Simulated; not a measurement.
# CaTe, a composed functional: a self-consistent calculation at fixed positions

Program: an electronic-structure code (development build), plane waves with its own PAW datasets. The cell is a known structure type with other elements put in, then strained and with its atoms displaced. It was generated, and needn't be a real material.

## Input

Lengths are in Å, energies in eV and positions fractional. Keys for the starting density, mixing and convergence are left out.

```yaml
crystal:
  lattice:
    - [0.028331, 3.193002, 3.272589]
    - [3.334808, 0.003113, 3.297807]
    - [3.250803, 3.134216, 0.087117]
  atoms:
    - { symbol: Ca, position: [0.979908, 0.043516, 0.967911] }
    - { symbol: Te, position: [0.241843, 0.210918, 0.286143] }
kpoints:
  mp_grid: { grid: [3, 3, 3], shift: [0, 0, 0] }
magnetization:
  spin_polarized: false
scf:
  occupations: { method: fermi_dirac }
hamiltonian:
  pseudopotentials: { kind: paw }
  xc:
    exchange: pbe
    correlation: pbe
    exx: { coeff: 0.158, omega: 0.133 }
basis:
  ecutwfc: 420
```

## Result

The hybrid ran on the mesh above. Its free energy and density were then corrected to a 5×5×5 mesh, by adding the change that a PBE run showed between the two meshes.

- Free energy: -8801.8006 eV per cell, -4400.9003 eV per atom (its zero depends on the PAW datasets)
- Valence electrons: 26
- k-points at the start of the run: 14
- Spin: not polarised

Electrons near each atom are the smooth valence density's integral over a sphere (radii in Å: Ca 1.40, Te 1.40). The spheres may overlap, only waves up to 11 Å⁻¹ are summed, and the values aren't ionic charges.

| Atom | Electrons |
|---|---|
| Ca 1 | 8.71 |
| Te 2 | 14.46 |

Long-wave Fourier components of the smooth valence density, as the integral over the cell of the density times exp(-iG·r), in electrons:

| h k l | d, Å | Re | Im |
|---|---|---|---|
| 1 1 1 | 3.769 | 5.79 | 11.7 |
| 0 1 0 | 3.764 | 9.12 | -12.8 |
| 1 0 0 | 3.729 | 7.07 | -10.4 |
| 0 0 1 | 3.638 | 3.78 | -9.48 |
| 0 1 1 | 3.277 | -4.16 | -0.61 |
| 1 1 0 | 3.240 | -3.72 | -3.83 |
| 1 0 1 | 3.161 | -4.15 | 3.62 |
| 1 2 1 | 2.345 | 11.3 | 1.29 |
| 1 -1 0 | 2.296 | 11.0 | 0.33 |
| 2 1 1 | 2.285 | 11.3 | 1.62 |
| 1 0 -1 | 2.265 | 10.9 | 1.62 |
| 1 1 2 | 2.255 | 10.9 | -0.05 |
| 0 1 -1 | 2.240 | 9.88 | 1.22 |
| 0 2 1 | 1.993 | 1.82 | 4.46 |

This state isn't known to be the ground state.
